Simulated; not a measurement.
# RhO3Ba, PBEsol: a self-consistent calculation at fixed positions

Program: an electronic-structure code (development build), plane waves with its own PAW datasets. The cell is a known structure type with other elements put in, at an estimated volume. It was generated, and needn't be a real material.

## Input

Lengths are in Å, energies in eV and positions fractional. Keys for the starting density, mixing and convergence are left out.

```yaml
crystal:
  lattice:
    - [3.9707928, 0.0, 0.0]
    - [0.0, 3.9707928, 0.0]
    - [0.0, 0.0, 3.9707928]
  atoms:
    - { symbol: Rh, position: [0.0, 0.0, 0.0], spin: 0.46 }
    - { symbol: O, position: [0.5, 0.0, 0.0] }
    - { symbol: O, position: [0.0, 0.5, 0.0] }
    - { symbol: O, position: [0.0, 0.0, 0.5] }
    - { symbol: Ba, position: [0.5, 0.5, 0.5] }
kpoints:
  mp_grid: { grid: [5, 5, 5], shift: [0.5, 0.5, 0.5] }
magnetization:
  spin_polarized: true
scf:
  occupations: { method: fermi_dirac }
hamiltonian:
  pseudopotentials: { kind: paw }
  xc: pbesol
basis:
  ecutwfc: 420
```

## Result

- Free energy: -13884.4257 eV per cell, -2776.8851 eV per atom (its zero depends on the PAW datasets)
- Energy extrapolated to zero smearing: -13884.3469 eV per cell
- Valence electrons: 45
- k-points at the start of the run: 10
- Spin: collinear
- Total spin moment of the cell: about 0.7 μB

Electrons near each atom are the smooth valence density's integral over a sphere (radii in Å: Rh 1.40, O 0.95, Ba 1.40). The spheres may overlap, only waves up to 11 Å⁻¹ are summed, and the values aren't ionic charges. The spin moments are the program's own, from other spheres that don't overlap.

| Atom | Electrons | Spin moment, μB |
|---|---|---|
| Rh 1 | 16.87 | 0.35 |
| O 2 | 5.67 | 0.07 |
| O 3 | 5.67 | 0.07 |
| O 4 | 5.67 | 0.07 |
| Ba 5 | 7.44 | 0.01 |

Long-wave Fourier components of the smooth valence density, as its integral over the cell times exp(-iG·r), in electrons:

| h k l | d, Å | Re | Im |
|---|---|---|---|
| 0 0 1 | 3.971 | 12.5 | 0.00 |
| 0 1 0 | 3.971 | 12.5 | 0.00 |
| 1 0 0 | 3.971 | 12.5 | 0.00 |
| 0 1 1 | 2.808 | 8.63 | 0.00 |
| 0 1 -1 | 2.808 | 8.63 | 0.00 |
| 1 0 1 | 2.808 | 8.63 | 0.00 |
| 1 0 -1 | 2.808 | 8.63 | 0.00 |
| 1 1 0 | 2.808 | 8.63 | 0.00 |
| 1 -1 0 | 2.808 | 8.63 | 0.00 |
| 1 1 1 | 2.292 | -4.33 | 0.00 |
| 1 1 -1 | 2.292 | -4.33 | 0.00 |
| 1 -1 1 | 2.292 | -4.33 | 0.00 |
| 1 -1 -1 | 2.292 | -4.33 | 0.00 |
| 0 0 2 | 1.985 | 16.3 | 0.00 |

This state isn't known to be the ground state.
